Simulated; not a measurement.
# Tl4O8C, r2SCAN: a self-consistent calculation at fixed positions

Program: an electronic-structure code (development build), plane waves with its own PAW datasets. The cell is a crystal's, with a point defect. It was generated, and needn't be a real material.

## Input

Lengths are in Å, energies in eV and positions fractional. Keys for the starting density, mixing and convergence are left out.

```yaml
crystal:
  lattice:
    - [-2.066699, 6.300289, 3.455669]
    - [6.190314, -2.091913, 3.434756]
    - [2.080681, 2.105896, -3.457749]
  atoms:
    - { symbol: Tl, position: [0.993341, 0.994475, 0.992157] }
    - { symbol: Tl, position: [0.011173, 0.498879, 0.501627] }
    - { symbol: Tl, position: [0.493216, 0.012461, 0.496031] }
    - { symbol: Tl, position: [0.512298, 0.520802, 0.971028] }
    - { symbol: O, position: [0.219346, 0.212923, 0.583589] }
    - { symbol: O, position: [0.182819, 0.693378, 0.082345] }
    - { symbol: O, position: [0.701225, 0.219275, 0.084276] }
    - { symbol: O, position: [0.706458, 0.717998, 0.584729] }
    - { symbol: O, position: [0.30434, 0.272447, 0.392637] }
    - { symbol: O, position: [0.278434, 0.791194, 0.910768] }
    - { symbol: O, position: [0.794223, 0.296008, 0.927913] }
    - { symbol: O, position: [0.792208, 0.788422, 0.385593] }
    - { symbol: C, position: [0.85781, 0.626269, 0.928646] }
kpoints:
  mp_grid: { grid: [3, 3, 4], shift: [0.5, 0.0, 0.0] }
magnetization:
  spin_polarized: false
scf:
  occupations: { method: methfessel_paxton, width: 0.0685 }
  lower_state_search: "off"
hamiltonian:
  pseudopotentials: { kind: paw }
  xc: r2scan
total_charge: 1
basis:
  ecutwfc: 500
```

## Result

- Free energy: -50612.3002 eV per cell, -3893.2539 eV per atom (its zero depends on the PAW datasets)
- Energy extrapolated to zero smearing: -50612.3003 eV per cell
- Valence electrons: 103
- k-points at the start of the run: 19
- Spin: not polarised

Electrons near each atom are the smooth valence density's integral over a sphere (radii in Å: Tl 1.40, O 0.95, C 1.06). The spheres may overlap, only waves up to 11 Å⁻¹ are summed, and the values aren't ionic charges.

| Atom | Electrons |
|---|---|
| Tl 1 | 11.10 |
| Tl 2 | 11.09 |
| Tl 3 | 11.09 |
| Tl 4 | 11.11 |
| O 5 | 6.12 |
| O 6 | 5.87 |
| O 7 | 6.29 |
| O 8 | 5.95 |
| O 9 | 6.12 |
| O 10 | 5.89 |
| O 11 | 6.26 |
| O 12 | 5.95 |
| C 13 | 3.09 |

Long-wave Fourier components of the smooth valence density, as its integral over the cell times exp(-iG·r), in electrons:

| h k l | d, Å | Re | Im |
|---|---|---|---|
| 1 0 0 | 7.178 | 2.58 | 2.91 |
| 0 1 0 | 7.078 | -2.77 | 3.24 |
| 1 -1 0 | 5.886 | 0.42 | -5.74 |
| 0 0 1 | 4.497 | 3.79 | 1.76 |
| 1 1 0 | 4.478 | -4.45 | 0.96 |
| 0 1 -1 | 4.037 | -1.27 | 6.01 |
| 1 0 -1 | 4.031 | 3.53 | 4.55 |
| 1 0 1 | 3.623 | 3.11 | 3.79 |
| 2 -1 0 | 3.614 | -0.83 | 2.09 |
| 0 1 1 | 3.593 | -4.35 | 1.58 |
| 1 -1 1 | 3.591 | 0.96 | -0.97 |
| 2 0 0 | 3.589 | 0.17 | 0.58 |
| 1 -2 0 | 3.575 | 0.96 | -2.61 |
| 1 -1 -1 | 3.556 | 0.80 | -2.87 |

This state isn't known to be the ground state.
